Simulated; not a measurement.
# Sm9Ni6, PBE: a self-consistent calculation at fixed positions

Program: an electronic-structure code (development build), plane waves with its own PAW datasets. The cell is a known structure type with other elements put in, then strained and with its atoms displaced. It was generated, and needn't be a real material.

## Input

Lengths are in Å, energies in eV and positions fractional. Keys for the starting density, mixing and convergence are left out.

```yaml
crystal:
  lattice:
    - [4.411303, 2.597041, 5.508889]
    - [-4.430937, 2.662024, 5.494765]
    - [0.04646, -5.09717, 5.428008]
  atoms:
    - { symbol: Sm, position: [0.3329, 0.834879, 0.119465] }
    - { symbol: Sm, position: [0.109865, 0.324494, 0.838619] }
    - { symbol: Sm, position: [0.823849, 0.105531, 0.338446] }
    - { symbol: Sm, position: [0.656988, 0.166835, 0.895859] }
    - { symbol: Sm, position: [0.895818, 0.669004, 0.158376] }
    - { symbol: Sm, position: [0.167924, 0.883192, 0.679383] }
    - { symbol: Sm, position: [0.297654, 0.284746, 0.297316] }
    - { symbol: Sm, position: [0.724052, 0.687275, 0.710721] }
    - { symbol: Ni, position: [0.676334, 0.443026, 0.08078] }
    - { symbol: Ni, position: [0.078076, 0.67019, 0.450041] }
    - { symbol: Ni, position: [0.462763, 0.082395, 0.671213] }
    - { symbol: Ni, position: [0.344119, 0.539647, 0.912504] }
    - { symbol: Ni, position: [0.913887, 0.329898, 0.545103] }
    - { symbol: Ni, position: [0.545604, 0.908601, 0.336099] }
    - { symbol: Sm, position: [0.506534, 0.480357, 0.506042] }
kpoints:
  mp_grid: { grid: [3, 3, 3], shift: [0.5, 0.0, 0.0] }
magnetization:
  spin_polarized: false
scf:
  occupations: { method: fermi_dirac }
  lower_state_search: "off"
hamiltonian:
  pseudopotentials: { kind: paw }
  xc: pbe
basis:
  ecutwfc: 420
```

## Result

- Free energy: -109202.4276 eV per cell, -7280.1618 eV per atom (its zero depends on the PAW datasets)
- Energy extrapolated to zero smearing: -109198.8805 eV per cell
- Valence electrons: 252
- k-points at the start of the run: 14
- Spin: not polarised

Electrons near each atom are the smooth valence density's integral over a sphere (radii in Å: Sm 1.40, Ni 1.38). The spheres may overlap, only waves up to 11 Å⁻¹ are summed, and the values aren't ionic charges.

| Atom | Electrons |
|---|---|
| Sm 1 | 13.69 |
| Sm 2 | 13.70 |
| Sm 3 | 13.70 |
| Sm 4 | 13.72 |
| Sm 5 | 13.69 |
| Sm 6 | 13.68 |
| Sm 7 | 13.72 |
| Sm 8 | 13.73 |
| Ni 9 | 17.48 |
| Ni 10 | 17.46 |
| Ni 11 | 17.47 |
| Ni 12 | 17.45 |
| Ni 13 | 17.45 |
| Ni 14 | 17.46 |
| Sm 15 | 13.80 |

Long-wave Fourier components of the smooth valence density, as its integral over the cell times exp(-iG·r), in electrons:

| h k l | d, Å | Re | Im |
|---|---|---|---|
| 0 1 0 | 7.007 | -19.7 | -3.01 |
| 1 0 0 | 6.950 | -20.4 | 3.23 |
| 0 0 1 | 6.939 | -18.6 | 1.10 |
| 1 1 0 | 5.683 | -3.72 | 2.12 |
| 1 0 1 | 5.608 | -4.59 | -1.60 |
| 0 1 1 | 5.554 | -3.14 | -2.78 |
| 1 1 1 | 5.476 | 20.0 | -0.31 |
| 0 1 -1 | 4.479 | -30.5 | 2.32 |
| 1 0 -1 | 4.422 | -28.3 | -0.49 |
| 1 -1 0 | 4.421 | -31.1 | -6.84 |
| 1 1 -1 | 3.776 | 11.7 | -2.31 |
| 1 -1 1 | 3.753 | 14.5 | 1.60 |
| 1 -1 -1 | 3.704 | 10.6 | -3.06 |
| 1 2 1 | 3.636 | -2.13 | 0.58 |

This state isn't known to be the ground state.
